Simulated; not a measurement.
# F2, r2SCAN: a self-consistent calculation at fixed positions

Program: an electronic-structure code (development build), plane waves with its own PAW datasets. The system is an isolated atom, molecule or cluster in a periodic box.

## Input

Lengths are in Å, energies in eV and positions fractional. Keys for the starting density, mixing and convergence are left out.

```yaml
crystal:
  lattice:
    - [8.449979, 0.0, 0.0]
    - [0.0, 8.449979, 0.0]
    - [0.0, 0.0, 8.449979]
  atoms:
    - { symbol: F, position: [0.5, 0.5, 0.43704767], spin: 2.0 }
    - { symbol: F, position: [0.5, 0.5, 0.56295233] }
kpoints:
  mp_grid: { grid: [1, 1, 1], shift: [0.0, 0.0, 0.0] }
magnetization:
  spin_polarized: true
scf:
  occupations: { method: fermi_dirac, width: 0.0126 }
hamiltonian:
  pseudopotentials: { kind: paw }
  xc: r2scan
basis:
  ecutwfc: 500
```

## Result

- Free energy: -1609.2472 eV per cell, -804.6236 eV per atom (its zero depends on the PAW datasets)
- Energy extrapolated to zero smearing: -1609.2472 eV per cell
- Valence electrons: 14
- k-points at the start of the run: 1
- Spin: collinear, with every site's spin moment under 0.01 μB

Electrons near each atom are the smooth valence density's integral over a sphere (radii in Å: F 0.96). The spheres may overlap, only waves up to 11 Å⁻¹ are summed, and the values aren't ionic charges.

| Atom | Electrons |
|---|---|
| F 1 | 7.89 |
| F 2 | 7.89 |

Long-wave Fourier components of the smooth valence density, as its integral over the cell times exp(-iG·r), in electrons:

| h k l | d, Å | Re | Im |
|---|---|---|---|
| 0 0 1 | 8.450 | -12.4 | 0.00 |
| 0 1 0 | 8.450 | -13.5 | 0.00 |
| 1 0 0 | 8.450 | -13.5 | 0.00 |
| 0 1 1 | 5.975 | 12.0 | 0.00 |
| 0 1 -1 | 5.975 | 12.0 | 0.00 |
| 1 0 1 | 5.975 | 12.0 | 0.00 |
| 1 0 -1 | 5.975 | 12.0 | 0.00 |
| 1 1 0 | 5.975 | 13.0 | 0.00 |
| 1 -1 0 | 5.975 | 13.0 | 0.00 |
| 1 1 1 | 4.879 | -11.5 | 0.00 |
| 1 1 -1 | 4.879 | -11.5 | 0.00 |
| 1 -1 1 | 4.879 | -11.5 | 0.00 |
| 1 -1 -1 | 4.879 | -11.5 | 0.00 |
| 0 0 2 | 4.225 | 8.38 | 0.00 |

This state isn't known to be the ground state.
